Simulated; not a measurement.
# Sm2Cu2Co6, PBE: a self-consistent calculation at fixed positions

Program: an electronic-structure code (development build), plane waves with its own PAW datasets. The cell is a known structure type with other elements put in, at an estimated volume. It was generated, and needn't be a real material.

## Input

Lengths are in Å, energies in eV and positions fractional. Keys for the starting density, mixing and convergence are left out.

```yaml
crystal:
  lattice:
    - [3.79931119, 3.79931119, 0.0]
    - [-3.79931119, 3.79931119, 0.0]
    - [1.89965609, 1.89965609, -4.83923811]
  atoms:
    - { symbol: Sm, position: [0.1483, 0.0, 0.7034], spin: 5.0 }
    - { symbol: Sm, position: [0.6483, 0.5, 0.7034], spin: 5.0 }
    - { symbol: Cu, position: [0.02047, 0.5, 0.95906], spin: 1.0 }
    - { symbol: Cu, position: [0.52047, 0.0, 0.95906], spin: 1.0 }
    - { symbol: Co, position: [0.14813, 0.75, 0.20374], spin: 3.0 }
    - { symbol: Co, position: [0.64813, 0.25, 0.20374], spin: 3.0 }
    - { symbol: Co, position: [0.14813, 0.25, 0.20374], spin: 3.0 }
    - { symbol: Co, position: [0.64813, 0.75, 0.20374], spin: 3.0 }
    - { symbol: Co, position: [0.24362, 0.5, 0.51276], spin: 3.0 }
    - { symbol: Co, position: [0.74362, 0.0, 0.51276], spin: 3.0 }
kpoints:
  mp_grid: { grid: [4, 4, 4], shift: [0.0, 0.0, 0.0] }
magnetization:
  spin_polarized: true
scf:
  occupations: { method: fermi_dirac, width: 0.0251 }
hamiltonian:
  pseudopotentials: { kind: paw }
  xc: pbe
basis:
  ecutwfc: 420
```

## Result

- Free energy: -60493.4334 eV per cell, -6049.3433 eV per atom (its zero depends on the PAW datasets)
- Energy extrapolated to zero smearing: -60493.4087 eV per cell
- Valence electrons: 172
- k-points at the start of the run: 36 (the crystal's symmetry wasn't imposed)
- Spin: collinear
- Total spin moment of the cell: about 2.8 μB

Electrons near each atom are the smooth valence density's integral over a sphere (radii in Å: Sm 1.40, Cu 1.40, Co 1.39). The spheres may overlap, only waves up to 11 Å⁻¹ are summed, and the values aren't ionic charges. The spin moments are the program's own, from other spheres that don't overlap.

| Atom | Electrons | Spin moment, μB |
|---|---|---|
| Sm 1 | 13.94 | 5.45 |
| Sm 2 | 13.94 | 5.45 |
| Cu 3 | 19.41 | -0.18 |
| Cu 4 | 19.41 | -0.18 |
| Co 5 | 16.89 | -1.48 |
| Co 6 | 16.89 | -1.48 |
| Co 7 | 16.89 | -1.48 |
| Co 8 | 16.89 | -1.48 |
| Co 9 | 17.01 | -1.45 |
| Co 10 | 17.01 | -1.45 |

Long-wave Fourier components of the smooth valence density, as its integral over the cell times exp(-iG·r), in electrons:

| h k l | d, Å | Re | Im |
|---|---|---|---|
| 0 0 1 | 4.839 | 13.0 | -22.9 |
| 1 -1 1 | 3.537 | -19.9 | -15.0 |
| 1 1 1 | 3.537 | -19.9 | -15.0 |
| 1 -1 0 | 3.537 | -19.9 | 15.0 |
| 1 1 0 | 3.537 | -19.9 | 15.0 |
| 0 2 0 | 2.687 | 19.4 | 0.00 |
| 2 0 1 | 2.687 | 19.4 | 0.00 |
| 1 1 2 | 2.459 | -34.6 | 17.0 |
| 1 -1 2 | 2.459 | -34.6 | 17.0 |
| 1 1 -1 | 2.459 | -34.6 | -17.0 |
| 1 -1 -1 | 2.459 | -34.6 | -17.0 |
| 0 0 2 | 2.420 | -3.95 | -22.6 |
| 2 0 2 | 2.349 | -13.2 | 62.3 |
| 0 2 1 | 2.349 | -13.2 | 62.3 |

This state isn't known to be the ground state. An open f shell has many self-consistent states, and a run often ends in a higher one.
